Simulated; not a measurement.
# YNaSe2, PBE: a self-consistent calculation at fixed positions

Program: an electronic-structure code (development build), plane waves with its own PAW datasets. The cell is disordered. It was generated, and needn't be a real material.

## Input

Lengths are in Å, energies in eV and positions fractional. Keys for the starting density, mixing and convergence are left out.

```yaml
crystal:
  lattice:
    - [3.521455, 1.565565, 0.294728]
    - [-0.491131, 5.291469, 0.193878]
    - [1.329531, -0.357241, 5.206969]
  atoms:
    - { symbol: "Y", position: [0.594189, 0.226111, 0.947256] }
    - { symbol: Na, position: [0.764803, 0.703013, 0.246184] }
    - { symbol: Se, position: [0.958935, 0.167559, 0.373878] }
    - { symbol: Se, position: [0.114011, 0.516516, 0.631924] }
kpoints:
  mp_grid: { grid: [5, 4, 4], shift: [0.5, 0.5, 0.0] }
magnetization:
  spin_polarized: false
scf:
  occupations: { method: fermi_dirac }
  lower_state_search: "off"
hamiltonian:
  pseudopotentials: { kind: paw }
  xc: pbe
basis:
  ecutwfc: 420
```

## Result

- Free energy: -16276.1358 eV per cell, -4069.0339 eV per atom (its zero depends on the PAW datasets)
- Energy extrapolated to zero smearing: -16276.1114 eV per cell
- Valence electrons: 52
- k-points at the start of the run: 40
- Spin: not polarised

Electrons near each atom are the smooth valence density's integral over a sphere (radii in Å: Y 1.40, Na 1.40, Se 1.40). The spheres may overlap, only waves up to 11 Å⁻¹ are summed, and the values aren't ionic charges.

| Atom | Electrons |
|---|---|
| Y 1 | 8.78 |
| Na 2 | 8.38 |
| Se 3 | 15.11 |
| Se 4 | 15.01 |

Long-wave Fourier components of the smooth valence density, as the integral over the cell of the density times exp(-iG·r), in electrons:

| h k l | d, Å | Re | Im |
|---|---|---|---|
| 0 0 1 | 5.121 | -11.3 | -4.86 |
| 0 1 0 | 4.974 | -7.92 | -10.8 |
| 0 1 -1 | 3.881 | 4.66 | 12.1 |
| 1 0 0 | 3.485 | 16.2 | 5.62 |
| 1 1 0 | 3.484 | -4.03 | 4.28 |
| 1 0 1 | 3.405 | -4.82 | 2.54 |
| 0 1 1 | 3.321 | 4.84 | -9.54 |
| 1 1 1 | 3.188 | -13.2 | 0.90 |
| 1 1 -1 | 2.648 | 14.4 | 7.00 |
| 0 0 2 | 2.560 | -3.96 | 2.41 |
| 1 0 -1 | 2.542 | -26.5 | 7.97 |
| 1 -1 1 | 2.541 | 2.16 | -27.4 |
| 0 2 0 | 2.487 | -4.70 | -14.7 |
| 1 -1 0 | 2.476 | -2.48 | 9.14 |

This state isn't known to be the ground state.
